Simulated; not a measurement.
# AuCrS2, r2SCAN: a self-consistent calculation at fixed positions

Program: an electronic-structure code (development build), plane waves with its own PAW datasets. The cell is strained, with displaced atoms. It was generated, and needn't be a real material.

## Input

Lengths are in Å, energies in eV and positions fractional. Keys for the starting density, mixing and convergence are left out.

```yaml
crystal:
  lattice:
    - [1.783577, 3.056166, 0.002675]
    - [-1.77118, 3.049008, -0.002897]
    - [-1.763865, 1.013684, 7.228617]
  atoms:
    - { symbol: Au, position: [0.796649, 0.355246, 0.513632] }
    - { symbol: Cr, position: [0.266236, 0.329538, 0.998401], spin: -0.15 }
    - { symbol: S, position: [0.935489, 0.074963, 0.81358] }
    - { symbol: S, position: [0.756701, 0.548404, 0.176693] }
kpoints:
  mp_grid: { grid: [6, 6, 3], shift: [0.5, 0.0, 0.0] }
magnetization:
  spin_polarized: true
scf:
  occupations: { method: fermi_dirac }
hamiltonian:
  pseudopotentials: { kind: paw }
  xc: r2scan
basis:
  ecutwfc: 500
```

## Result

- Free energy: -18360.1820 eV per cell, -4590.0455 eV per atom (its zero depends on the PAW datasets)
- Energy extrapolated to zero smearing: -18360.1807 eV per cell
- Valence electrons: 45
- k-points at the start of the run: 54
- Spin: collinear
- Total spin moment of the cell: about -3.0 μB

Electrons near each atom are the smooth valence density's integral over a sphere (radii in Å: Au 1.40, Cr 1.40, S 1.32). The spheres may overlap, only waves up to 11 Å⁻¹ are summed, and the values aren't ionic charges. The spin moments are the program's own, from other spheres that don't overlap.

| Atom | Electrons | Spin moment, μB |
|---|---|---|
| Au 1 | 17.91 | 0.01 |
| Cr 2 | 13.43 | -2.59 |
| S 3 | 5.65 | 0.04 |
| S 4 | 5.51 | 0.04 |

Long-wave Fourier components of the smooth valence density, as its integral over the cell times exp(-iG·r), in electrons:

| h k l | d, Å | Re | Im |
|---|---|---|---|
| 0 0 1 | 7.231 | -0.11 | 1.74 |
| 0 0 2 | 3.616 | 19.3 | -2.40 |
| 1 0 0 | 3.048 | 5.07 | 5.70 |
| 0 1 1 | 3.035 | 5.20 | 4.71 |
| 1 1 0 | 3.023 | 0.80 | -6.95 |
| 1 0 -1 | 2.958 | -3.79 | -21.0 |
| 0 1 0 | 2.953 | -11.6 | -17.6 |
| 1 1 1 | 2.938 | -14.8 | 17.0 |
| 1 0 1 | 2.680 | -2.74 | -15.4 |
| 0 1 2 | 2.666 | -10.6 | -11.4 |
| 1 1 -1 | 2.660 | -11.7 | 9.39 |
| 0 1 -1 | 2.507 | -0.06 | -1.97 |
| 1 0 -2 | 2.507 | -1.90 | -1.09 |
| 1 1 2 | 2.497 | -4.80 | -1.47 |

This state isn't known to be the ground state.
